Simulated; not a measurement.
# MnSe, B3LYP5: a self-consistent calculation at fixed positions

Program: an electronic-structure code (development build), plane waves with its own PAW datasets. The cell is strained, with displaced atoms. It was generated, and needn't be a real material.

## Input

Lengths are in Å, energies in eV and positions fractional. Keys for the starting density, mixing and convergence are left out.

```yaml
crystal:
  lattice:
    - [-0.039602, 2.713279, 2.691961]
    - [2.638815, 0.00257, 2.649789]
    - [2.706968, 2.73926, -0.065583]
  atoms:
    - { symbol: Mn, position: [0.006647, 0.001394, 0.013982], spin: 4.5 }
    - { symbol: Se, position: [0.491913, 0.498087, 0.503583] }
kpoints:
  mp_grid: { grid: [6, 6, 6], shift: [0, 0, 0] }
magnetization:
  spin_polarized: true
scf:
  occupations: { method: fermi_dirac }
hamiltonian:
  pseudopotentials: { kind: paw }
  xc: b3lyp5
basis:
  ecutwfc: 420
```

## Result

- Free energy: -9379.0980 eV per cell, -4689.5490 eV per atom (its zero depends on the PAW datasets)
- Energy extrapolated to zero smearing: -9379.0978 eV per cell
- Valence electrons: 31
- k-points at the start of the run: 112
- Spin: collinear
- Total spin moment of the cell: about 5.0 μB

Electrons near each atom are the smooth valence density's integral over a sphere (radii in Å: Mn 1.40, Se 1.40). The spheres may overlap, only waves up to 11 Å⁻¹ are summed, and the values aren't ionic charges. The spin moments are the program's own, from other spheres that don't overlap.

| Atom | Electrons | Spin moment, μB |
|---|---|---|
| Mn 1 | 13.89 | 4.50 |
| Se 2 | 15.26 | 0.16 |

Long-wave Fourier components of the smooth valence density, as its integral over the cell times exp(-iG·r), in electrons:

| h k l | d, Å | Re | Im |
|---|---|---|---|
| 0 0 1 | 3.187 | -0.79 | -0.69 |
| 1 0 0 | 3.147 | -0.72 | -1.03 |
| 1 1 1 | 3.085 | -0.78 | -1.91 |
| 0 1 0 | 3.081 | -0.69 | -0.23 |
| 1 0 1 | 2.725 | 19.9 | -0.97 |
| 1 1 0 | 2.702 | 19.8 | 0.15 |
| 0 1 1 | 2.691 | 19.7 | -1.04 |
| 1 0 -1 | 1.946 | 14.9 | 0.89 |
| 0 1 -1 | 1.927 | 14.8 | 0.84 |
| 1 1 2 | 1.925 | 14.6 | -1.51 |
| 2 1 1 | 1.911 | 14.5 | -0.63 |
| 1 -1 0 | 1.905 | 14.6 | 0.05 |
| 1 2 1 | 1.870 | 14.2 | -0.66 |
| 1 0 2 | 1.655 | -0.29 | -1.35 |

This state isn't known to be the ground state.
